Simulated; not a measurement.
# Ir2FB2V, r2SCAN +U: a self-consistent calculation at fixed positions

Program: an electronic-structure code (development build), plane waves with its own PAW datasets. The cell is a known structure type with other elements put in, at an estimated volume. It was generated, and needn't be a real material.

## Input

Lengths are in Å, energies in eV and positions fractional. Keys for the starting density, mixing and convergence are left out.

```yaml
crystal:
  lattice:
    - [0.0, 3.64519735, 0.0]
    - [3.64519735, 0.0, 0.0]
    - [1.82259817, 1.82259817, -4.9043007]
  atoms:
    - { symbol: Ir, position: [0.75, 0.25, 0.5], spin: 1.0 }
    - { symbol: Ir, position: [0.25, 0.75, 0.5], spin: 1.0 }
    - { symbol: F, position: [0.0, 0.0, 0.0], spin: 0.0 }
    - { symbol: B, position: [0.145, 0.145, 0.71], spin: 0.0 }
    - { symbol: B, position: [0.855, 0.855, 0.29], spin: 0.0 }
    - { symbol: V, position: [0.5, 0.5, 0.0], spin: 2.0 }
kpoints:
  mp_grid: { grid: [5, 5, 4], shift: [0.0, 0.0, 0.5] }
magnetization:
  spin_polarized: true
scf:
  occupations: { method: fermi_dirac }
hamiltonian:
  pseudopotentials: { kind: paw }
  xc: r2scan
  hubbard:
    projectors: all-electron-ortho-atomic
    sites:
      - { species: Ir, l: d, u_eff: 1.35 }
      - { species: V, l: d, u_eff: 6.83 }
basis:
  ecutwfc: 500
```

## Result

- Free energy: -27931.7410 eV per cell, -4655.2902 eV per atom (its zero depends on the PAW datasets)
- Energy extrapolated to zero smearing: -27931.7230 eV per cell
- Valence electrons: 60
- k-points at the start of the run: 30
- Spin: collinear
- Total spin moment of the cell: about 3.9 μB

Electrons near each atom are the smooth valence density's integral over a sphere (radii in Å: Ir 1.40, F 0.96, B 1.15, V 1.40). The spheres may overlap, only waves up to 11 Å⁻¹ are summed, and the values aren't ionic charges. The spin moments are the program's own, from other spheres that don't overlap.

| Atom | Electrons | Spin moment, μB |
|---|---|---|
| Ir 1 | 16.88 | 0.06 |
| Ir 2 | 16.88 | 0.06 |
| F 3 | 7.01 | 0.04 |
| B 4 | 4.14 | -0.01 |
| B 5 | 4.14 | -0.01 |
| V 6 | 11.95 | 3.12 |

Long-wave Fourier components of the smooth valence density, as its integral over the cell times exp(-iG·r), in electrons:

| h k l | d, Å | Re | Im |
|---|---|---|---|
| 0 0 1 | 4.904 | -11.8 | 0.00 |
| 0 1 0 | 3.417 | -1.73 | 0.00 |
| 0 1 1 | 3.417 | -1.73 | 0.00 |
| 1 0 0 | 3.417 | -1.73 | 0.00 |
| 1 0 1 | 3.417 | -1.73 | 0.00 |
| 1 1 1 | 2.578 | -2.35 | 0.00 |
| 1 -1 0 | 2.578 | -2.62 | 0.00 |
| 0 0 2 | 2.452 | 26.0 | 0.00 |
| 0 1 2 | 2.434 | -4.30 | 0.00 |
| 1 0 2 | 2.434 | -4.30 | 0.00 |
| 0 1 -1 | 2.434 | -4.30 | 0.00 |
| 1 0 -1 | 2.434 | -4.30 | 0.00 |
| 1 1 0 | 2.282 | 25.2 | 0.00 |
| 1 1 2 | 2.282 | 25.2 | 0.00 |

This state isn't known to be the ground state.
